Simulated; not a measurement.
# InO, a composed functional: a self-consistent calculation at fixed positions

Program: an electronic-structure code (development build), plane waves with its own PAW datasets. The cell is a known structure type with other elements put in, at an estimated volume. It was generated, and needn't be a real material.

## Input

Lengths are in Å, energies in eV and positions fractional. Keys for the starting density, mixing and convergence are left out.

```yaml
crystal:
  lattice:
    - [3.051979, 0.0, 0.0]
    - [-1.52599, 2.643098, 0.0]
    - [-1.52599, 0.881033, 3.75032]
  atoms:
    - { symbol: In, position: [0.5, 0.5, 0.5] }
    - { symbol: O, position: [0.0, 0.0, 0.0] }
kpoints:
  mp_grid: { grid: [7, 7, 5], shift: [0.5, 0.5, 0.5] }
magnetization:
  spin_polarized: false
scf:
  occupations: { method: fermi_dirac, width: 0.0537 }
  lower_state_search: "off"
hamiltonian:
  pseudopotentials: { kind: paw }
  xc: { exchange: pbe, correlation: pbe }
basis:
  ecutwfc: 420
```

## Result

- Free energy: -6163.5175 eV per cell, -3081.7587 eV per atom (its zero depends on the PAW datasets)
- Energy extrapolated to zero smearing: -6163.5113 eV per cell
- Valence electrons: 19
- k-points at the start of the run: 72
- Spin: not polarised

Electrons near each atom are the smooth valence density's integral over a sphere (radii in Å: In 1.40, O 0.95). The spheres may overlap, only waves up to 11 Å⁻¹ are summed, and the values aren't ionic charges.

| Atom | Electrons |
|---|---|
| In 1 | 11.29 |
| O 2 | 5.45 |

Long-wave Fourier components of the smooth valence density, as its integral over the cell times exp(-iG·r), in electrons:

| h k l | d, Å | Re | Im |
|---|---|---|---|
| 0 0 1 | 3.750 | -3.77 | 0.00 |
| 0 1 0 | 2.573 | -2.56 | 0.00 |
| 1 -1 -1 | 2.573 | -2.56 | 0.00 |
| 1 0 0 | 2.573 | -2.56 | 0.00 |
| 1 0 -1 | 2.392 | 9.66 | 0.00 |
| 1 -1 0 | 2.392 | 9.67 | 0.00 |
| 0 1 1 | 2.392 | 9.66 | 0.00 |
| 0 1 -1 | 1.926 | 7.31 | 0.00 |
| 1 0 1 | 1.926 | 7.31 | 0.00 |
| 1 -1 -2 | 1.926 | 7.32 | 0.00 |
| 0 0 2 | 1.875 | 7.14 | 0.00 |
| 0 1 2 | 1.713 | -1.47 | 0.00 |
| 1 0 -2 | 1.713 | -1.47 | 0.00 |
| 1 -1 1 | 1.713 | -1.48 | 0.00 |

This state isn't known to be the ground state.
